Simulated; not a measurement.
# S5In2Zn2, PBE: a self-consistent calculation at fixed positions

Program: an electronic-structure code (development build), plane waves with its own PAW datasets. The cell is strained, with displaced atoms. It was generated, and needn't be a real material.

## Input

Lengths are in Å, energies in eV and positions fractional. Keys for the starting density, mixing and convergence are left out.

```yaml
crystal:
  lattice:
    - [3.830646, -0.00065, 0.000121]
    - [-1.915886, 3.321226, 0.001116]
    - [-1.915028, 1.112733, 15.354202]
  atoms:
    - { symbol: S, position: [0.498709, 0.249489, 0.830708] }
    - { symbol: S, position: [0.494181, 0.611834, 0.390165] }
    - { symbol: S, position: [0.689682, 0.239108, 0.237941] }
    - { symbol: S, position: [0.004016, 0.965749, 0.027981] }
    - { symbol: S, position: [0.891466, 0.137275, 0.617368] }
    - { symbol: In, position: [0.064718, 0.884018, 0.333965] }
    - { symbol: In, position: [0.842249, 0.004794, 0.781988] }
    - { symbol: Zn, position: [0.786256, 0.404808, 0.082944] }
    - { symbol: Zn, position: [0.482926, 0.496487, 0.569066] }
kpoints:
  mp_grid: { grid: [5, 5, 2], shift: [0.0, 0.0, 0.5] }
magnetization:
  spin_polarized: false
scf:
  occupations: { method: fermi_dirac, width: 0.017 }
  lower_state_search: "off"
hamiltonian:
  pseudopotentials: { kind: paw }
  xc: pbe
basis:
  ecutwfc: 420
```

## Result

- Free energy: -22345.4808 eV per cell, -2482.8312 eV per atom (its zero depends on the PAW datasets)
- Energy extrapolated to zero smearing: -22345.4804 eV per cell
- Valence electrons: 80
- k-points at the start of the run: 25
- Spin: not polarised

Electrons near each atom are the smooth valence density's integral over a sphere (radii in Å: S 1.32, In 1.40, Zn 1.40). The spheres may overlap, only waves up to 11 Å⁻¹ are summed, and the values aren't ionic charges.

| Atom | Electrons |
|---|---|
| S 1 | 5.59 |
| S 2 | 5.63 |
| S 3 | 5.36 |
| S 4 | 5.48 |
| S 5 | 5.50 |
| In 6 | 11.80 |
| In 7 | 11.80 |
| Zn 8 | 11.55 |
| Zn 9 | 11.36 |

Long-wave Fourier components of the smooth valence density, as its integral over the cell times exp(-iG·r), in electrons:

| h k l | d, Å | Re | Im |
|---|---|---|---|
| 0 0 1 | 15.354 | -4.02 | -1.10 |
| 0 0 2 | 7.677 | -5.08 | -1.70 |
| 0 0 3 | 5.118 | 5.28 | -7.44 |
| 0 0 4 | 3.838 | -6.64 | -35.4 |
| 0 1 0 | 3.312 | 1.06 | -5.84 |
| 1 -1 -1 | 3.310 | 1.99 | -16.1 |
| 1 0 0 | 3.309 | 3.26 | 15.9 |
| 0 1 1 | 3.287 | 8.72 | -2.93 |
| 1 -1 0 | 3.285 | 12.5 | -5.31 |
| 1 0 -1 | 3.284 | 12.1 | 15.3 |
| 0 1 -1 | 3.190 | -1.52 | -12.1 |
| 1 -1 -2 | 3.189 | 0.61 | -7.56 |
| 1 0 1 | 3.188 | 5.55 | 4.61 |
| 0 1 2 | 3.125 | -27.4 | 16.0 |

This state isn't known to be the ground state.
